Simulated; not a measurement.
# O6Cl2Co2Sr4, r2SCAN +U: a self-consistent calculation at fixed positions

Program: an electronic-structure code (development build), plane waves with its own PAW datasets. The cell is a slab in vacuum. It was generated, and needn't be a real material.

## Input

Lengths are in Å, energies in eV and positions fractional. Keys for the starting density, mixing and convergence are left out.

```yaml
crystal:
  lattice:
    - [3.912047, 0.0, 0.0]
    - [0.245239, -15.010275, 0.0]
    - [0.0, 0.0, 12.021209]
  atoms:
    - { symbol: O, position: [0.253652, 0.214036, 0.052363] }
    - { symbol: O, position: [0.78518, 0.17176, 0.216224] }
    - { symbol: O, position: [0.759196, 0.76169, 0.070691] }
    - { symbol: O, position: [0.304238, 0.709525, 0.251601] }
    - { symbol: Cl, position: [0.295839, 0.373332, 0.257309] }
    - { symbol: Cl, position: [0.789605, 0.538972, 0.168102] }
    - { symbol: Co, position: [0.255643, 0.150037, 0.211176] }
    - { symbol: Co, position: [0.740134, 0.735068, 0.246128] }
    - { symbol: Sr, position: [0.814455, 0.086637, 0.021586] }
    - { symbol: Sr, position: [0.322595, 0.87615, 0.102002] }
    - { symbol: O, position: [0.209694, 0.040306, 0.186545] }
    - { symbol: O, position: [0.739393, 0.840812, 0.278959] }
    - { symbol: Sr, position: [0.788093, 0.320859, 0.103152] }
    - { symbol: Sr, position: [0.149012, 0.641101, 0.033462] }
kpoints:
  mp_grid: { grid: [5, 2, 1], shift: [0.5, 0.5, 0.0] }
magnetization:
  spin_polarized: false
scf:
  occupations: { method: fermi_dirac }
  lower_state_search: "off"
hamiltonian:
  pseudopotentials: { kind: paw }
  xc: r2scan
  hubbard: { projectors: atomic, sites: [{ species: Co, l: d, u_eff: 1.9 }] }
basis:
  ecutwfc: 500
```

## Result

- Free energy: -30063.5052 eV per cell, -2147.3932 eV per atom (its zero depends on the PAW datasets)
- Energy extrapolated to zero smearing: -30063.4206 eV per cell
- Valence electrons: 124
- k-points at the start of the run: 5
- Spin: not polarised

Electrons near each atom are the smooth valence density's integral over a sphere (radii in Å: O 0.95, Cl 1.28, Co 1.39, Sr 1.40). The spheres may overlap, only waves up to 11 Å⁻¹ are summed, and the values aren't ionic charges.

| Atom | Electrons |
|---|---|
| O 1 | 5.57 |
| O 2 | 5.61 |
| O 3 | 5.59 |
| O 4 | 5.59 |
| Cl 5 | 6.24 |
| Cl 6 | 6.21 |
| Co 7 | 17.21 |
| Co 8 | 17.57 |
| Sr 9 | 8.00 |
| Sr 10 | 8.00 |
| O 11 | 5.66 |
| O 12 | 5.62 |
| Sr 13 | 8.05 |
| Sr 14 | 8.06 |

Eigenvalues of the Hubbard occupation matrices (for one spin):

- Co 7 3d: 0.39 0.49 0.97 0.98 0.99
- Co 8 3d: 0.44 0.55 0.88 0.99 0.99

Long-wave Fourier components of the smooth valence density, as its integral over the cell times exp(-iG·r), in electrons:

| h k l | d, Å | Re | Im |
|---|---|---|---|
| 0 1 0 | 15.010 | 13.8 | 4.55 |
| 0 0 1 | 12.021 | 53.6 | -87.9 |
| 0 1 1 | 9.383 | 12.0 | -12.8 |
| 0 1 -1 | 9.383 | 2.83 | 5.22 |
| 0 2 0 | 7.505 | -34.9 | -22.2 |
| 0 2 1 | 6.366 | -22.5 | 14.7 |
| 0 2 -1 | 6.366 | 3.96 | -41.5 |
| 0 0 2 | 6.011 | -31.4 | -45.4 |
| 0 1 2 | 5.580 | -10.8 | -11.0 |
| 0 1 -2 | 5.580 | 4.14 | 1.60 |
| 0 3 0 | 5.003 | -10.2 | -23.4 |
| 0 2 2 | 4.691 | 6.59 | 11.5 |
| 0 2 -2 | 4.691 | 24.0 | -1.89 |
| 0 3 1 | 4.619 | -23.9 | 11.1 |

This state isn't known to be the ground state.
